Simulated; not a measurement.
# MoN5H15, r2SCAN: a self-consistent calculation at fixed positions

Program: an electronic-structure code (development build), plane waves with its own PAW datasets. The system is an isolated atom, molecule or cluster in a periodic box.

## Input

Lengths are in Å, energies in eV and positions fractional. Keys for the starting density, mixing and convergence are left out.

```yaml
crystal:
  lattice:
    - [13.56458, 0.0, 0.0]
    - [0.0, 13.87728, 0.0]
    - [0.0, 0.0, 13.657137]
  atoms:
    - { symbol: Mo, position: [0.491337986, 0.50882031, 0.496265606], spin: 2 }
    - { symbol: "N", position: [0.514645561, 0.353405068, 0.452192565] }
    - { symbol: H, position: [0.558635971, 0.317903637, 0.490981398] }
    - { symbol: H, position: [0.440261239, 0.312434295, 0.461123668] }
    - { symbol: H, position: [0.522514657, 0.341079292, 0.381458329] }
    - { symbol: "N", position: [0.583828462, 0.618685499, 0.413919423] }
    - { symbol: H, position: [0.649214726, 0.62889445, 0.454672567] }
    - { symbol: H, position: [0.602510475, 0.596698543, 0.353190406] }
    - { symbol: H, position: [0.545676731, 0.687565705, 0.424085083] }
    - { symbol: "N", position: [0.387924756, 0.548481416, 0.619577562] }
    - { symbol: H, position: [0.417522016, 0.541642866, 0.682529487] }
    - { symbol: H, position: [0.361124836, 0.612420777, 0.617410754] }
    - { symbol: H, position: [0.321933797, 0.496375649, 0.621450255] }
    - { symbol: "N", position: [0.616030349, 0.484563149, 0.606367102] }
    - { symbol: H, position: [0.680363257, 0.498957903, 0.573959074] }
    - { symbol: H, position: [0.607633194, 0.529301185, 0.663501999] }
    - { symbol: H, position: [0.622587858, 0.418532193, 0.640786329] }
    - { symbol: "N", position: [0.370386128, 0.524198493, 0.382930259] }
    - { symbol: H, position: [0.398213995, 0.54260307, 0.317470513] }
    - { symbol: H, position: [0.333306276, 0.463800313, 0.377091018] }
    - { symbol: H, position: [0.319636743, 0.569504866, 0.406841686] }
kpoints:
  mp_grid: { grid: [1, 1, 1], shift: [0.0, 0.0, 0.0] }
magnetization:
  spin_polarized: true
scf:
  occupations: { method: fermi_dirac }
hamiltonian:
  pseudopotentials: { kind: paw }
  xc: r2scan
basis:
  ecutwfc: 500
```

## Result

- Free energy: -7129.5853 eV per cell, -339.5041 eV per atom (its zero depends on the PAW datasets)
- Energy extrapolated to zero smearing: -7129.5606 eV per cell
- Valence electrons: 54
- k-points at the start of the run: 1
- Spin: collinear
- Total spin moment of the cell: about 4.0 μB

Electrons near each atom are the smooth valence density's integral over a sphere (radii in Å: Mo 1.40, N 1.02, H 0.66). The spheres may overlap, only waves up to 11 Å⁻¹ are summed, and the values aren't ionic charges. The spin moments are the program's own, from other spheres that don't overlap.

| Atom | Electrons | Spin moment, μB |
|---|---|---|
| Mo 1 | 12.47 | 2.28 |
| N 2 | 5.49 | 0.01 |
| H 3 | 1.12 | 0.00 |
| H 4 | 0.73 | 0.01 |
| H 5 | 1.02 | 0.01 |
| N 6 | 5.50 | 0.01 |
| H 7 | 0.89 | 0.00 |
| H 8 | 1.16 | 0.00 |
| H 9 | 0.81 | 0.01 |
| N 10 | 5.51 | 0.00 |
| H 11 | 1.09 | 0.00 |
| H 12 | 1.08 | 0.01 |
| H 13 | 0.75 | 0.01 |
| N 14 | 5.52 | -0.01 |
| H 15 | 0.99 | 0.00 |
| H 16 | 0.98 | 0.00 |
| H 17 | 0.93 | 0.00 |
| N 18 | 5.59 | -0.01 |
| H 19 | 0.98 | 0.00 |
| H 20 | 1.03 | 0.00 |
| H 21 | 1.01 | 0.00 |

Long-wave Fourier components of the smooth valence density, as its integral over the cell times exp(-iG·r), in electrons:

| h k l | d, Å | Re | Im |
|---|---|---|---|
| 0 1 0 | 13.877 | -45.7 | 2.44 |
| 0 0 1 | 13.657 | -44.1 | -1.47 |
| 1 0 0 | 13.565 | -43.7 | -1.77 |
| 0 1 1 | 9.734 | 37.6 | -1.52 |
| 0 1 -1 | 9.734 | 36.7 | -0.80 |
| 1 1 0 | 9.700 | 37.2 | 1.71 |
| 1 -1 0 | 9.700 | 36.1 | 3.60 |
| 1 0 1 | 9.624 | 35.1 | 2.43 |
| 1 0 -1 | 9.624 | 37.8 | -1.26 |
| 1 1 1 | 7.908 | -28.7 | 0.45 |
| 1 1 -1 | 7.908 | -32.5 | -3.18 |
| 1 -1 1 | 7.908 | -28.3 | -3.56 |
| 1 -1 -1 | 7.908 | -32.4 | 0.68 |
| 0 2 0 | 6.939 | 28.3 | -6.35 |

This state isn't known to be the ground state.
